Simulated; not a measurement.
# Li2Ti2S4, r2SCAN: a self-consistent calculation at fixed positions

Program: an electronic-structure code (development build), plane waves with its own PAW datasets. The cell is a known structure type with other elements put in, at an estimated volume. It was generated, and needn't be a real material.

## Input

Lengths are in Å, energies in eV and positions fractional. Keys for the starting density, mixing and convergence are left out.

```yaml
crystal:
  lattice:
    - [1.71920334, 2.97774722, 0.0]
    - [-1.71920334, 2.97774722, 0.0]
    - [0.0, -3.97032295, 12.57059873]
  atoms:
    - { symbol: Li, position: [0.5, 0.5, 0.25] }
    - { symbol: Li, position: [0.5, 0.5, 0.75] }
    - { symbol: Ti, position: [0.0, 0.0, 0.0] }
    - { symbol: Ti, position: [0.0, 0.0, 0.5] }
    - { symbol: S, position: [0.2662, 0.2662, 0.3993] }
    - { symbol: S, position: [0.2662, 0.2662, 0.8993] }
    - { symbol: S, position: [0.7338, 0.7338, 0.1007] }
    - { symbol: S, position: [0.7338, 0.7338, 0.6007] }
kpoints:
  mp_grid: { grid: [6, 6, 2], shift: [0.0, 0.0, 0.5] }
magnetization:
  spin_polarized: true
scf:
  occupations: { method: fermi_dirac }
hamiltonian:
  pseudopotentials: { kind: paw }
  xc: r2scan
basis:
  ecutwfc: 500
```

## Result

- Free energy: -9054.1191 eV per cell, -1131.7649 eV per atom (its zero depends on the PAW datasets)
- Energy extrapolated to zero smearing: -9054.0669 eV per cell
- Valence electrons: 54
- k-points at the start of the run: 21
- Spin: collinear
- Total spin moment of the cell: about 1.6 μB

Electrons near each atom are the smooth valence density's integral over a sphere (radii in Å: Li 1.40, Ti 1.40, S 1.32). The spheres may overlap, only waves up to 11 Å⁻¹ are summed, and the values aren't ionic charges. The spin moments are the program's own, from other spheres that don't overlap.

| Atom | Electrons | Spin moment, μB |
|---|---|---|
| Li 1 | 2.49 | 0.00 |
| Li 2 | 2.49 | 0.00 |
| Ti 3 | 11.39 | 0.55 |
| Ti 4 | 11.39 | 0.55 |
| S 5 | 5.63 | 0.00 |
| S 6 | 5.63 | 0.00 |
| S 7 | 5.63 | 0.00 |
| S 8 | 5.63 | 0.00 |

Long-wave Fourier components of the smooth valence density, as the integral over the cell of the density times exp(-iG·r), in electrons:

| h k l | d, Å | Re | Im |
|---|---|---|---|
| 0 0 2 | 6.285 | 21.9 | 0.00 |
| 0 0 4 | 3.143 | 9.19 | 0.00 |
| 1 1 -2 | 2.941 | 9.74 | 0.00 |
| 0 1 0 | 2.941 | 9.74 | 0.00 |
| 1 0 0 | 2.941 | 9.74 | 0.00 |
| 0 1 -2 | 2.840 | 7.92 | 0.00 |
| 1 0 -2 | 2.840 | 7.92 | 0.00 |
| 1 1 0 | 2.840 | 7.92 | 0.00 |
| 0 1 2 | 2.518 | 22.6 | 0.00 |
| 1 0 2 | 2.518 | 22.6 | 0.00 |
| 1 1 -4 | 2.518 | 22.6 | 0.00 |
| 0 1 -4 | 2.337 | 5.38 | 0.00 |
| 1 0 -4 | 2.337 | 5.38 | 0.00 |
| 1 1 2 | 2.337 | 5.38 | 0.00 |

This state isn't known to be the ground state.
